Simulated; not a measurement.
# Ga2S4Cd, PBE with spin-orbit coupling: a self-consistent calculation at fixed positions

Program: an electronic-structure code (development build), plane waves with its own PAW datasets. The cell is a known structure type with other elements put in, at an estimated volume. It was generated, and needn't be a real material.

## Input

Lengths are in Å, energies in eV and positions fractional. Keys for the starting density, mixing and convergence are left out.

```yaml
crystal:
  lattice:
    - [0.0, 5.10983, 0.0]
    - [5.10983, 0.0, 0.0]
    - [2.554915, 2.554915, -4.942792]
  atoms:
    - { symbol: Ga, position: [0.75, 0.25, 0.5] }
    - { symbol: S, position: [0.3738, 0.4384, 0.7104] }
    - { symbol: S, position: [0.5616, 0.0842, 0.2896] }
    - { symbol: S, position: [0.9158, 0.8512, 0.7104] }
    - { symbol: S, position: [0.1488, 0.6262, 0.2896] }
    - { symbol: Ga, position: [0.5, 0.5, 0.0] }
    - { symbol: Cd, position: [0.0, 0.0, 0.0] }
kpoints:
  mp_grid: { grid: [4, 4, 4], shift: [0.0, 0.0, 0.0] }
magnetization:
  noncollinear: true
  spin_orbit: true
scf:
  occupations: { method: gaussian, width: 0.0168 }
hamiltonian:
  pseudopotentials: { kind: paw_fr }
  xc: pbe
basis:
  ecutwfc: 420
```

## Result

- Free energy: -19434.9886 eV per cell, -2776.4269 eV per atom (its zero depends on the PAW datasets)
- Energy extrapolated to zero smearing: -19434.9886 eV per cell
- Valence electrons: 70
- k-points at the start of the run: 64 (the crystal's symmetry wasn't imposed)
- Spin: spinor wavefunctions, with every site's spin moment under 0.01 μB

Electrons near each atom are the smooth valence density's integral over a sphere (radii in Å: Ga 1.40, S 1.32, Cd 1.40). The spheres may overlap, only waves up to 11 Å⁻¹ are summed, and the values aren't ionic charges.

| Atom | Electrons |
|---|---|
| Ga 1 | 12.37 |
| S 2 | 5.49 |
| S 3 | 5.49 |
| S 4 | 5.49 |
| S 5 | 5.49 |
| Ga 6 | 12.51 |
| Cd 7 | 19.12 |

Long-wave Fourier components of the smooth valence density, as its integral over the cell times exp(-iG·r), in electrons:

| h k l | d, Å | Re | Im |
|---|---|---|---|
| 0 0 1 | 4.943 | 12.6 | 0.00 |
| 0 1 0 | 4.539 | 5.00 | -8.06 |
| 0 1 1 | 4.539 | 5.00 | 8.06 |
| 1 0 0 | 4.539 | 5.00 | 8.06 |
| 1 0 1 | 4.539 | 5.00 | -8.06 |
| 1 1 1 | 3.613 | 14.5 | 0.00 |
| 1 -1 0 | 3.613 | 14.5 | 0.00 |
| 1 1 0 | 2.917 | 31.1 | 9.45 |
| 1 1 2 | 2.917 | 31.1 | -9.45 |
| 1 -1 1 | 2.917 | 31.1 | 9.45 |
| 1 -1 -1 | 2.917 | 31.1 | -9.45 |
| 0 1 2 | 2.769 | 4.67 | -9.31 |
| 0 1 -1 | 2.769 | 4.67 | 9.31 |
| 1 0 2 | 2.769 | 4.67 | 9.31 |

This state isn't known to be the ground state.
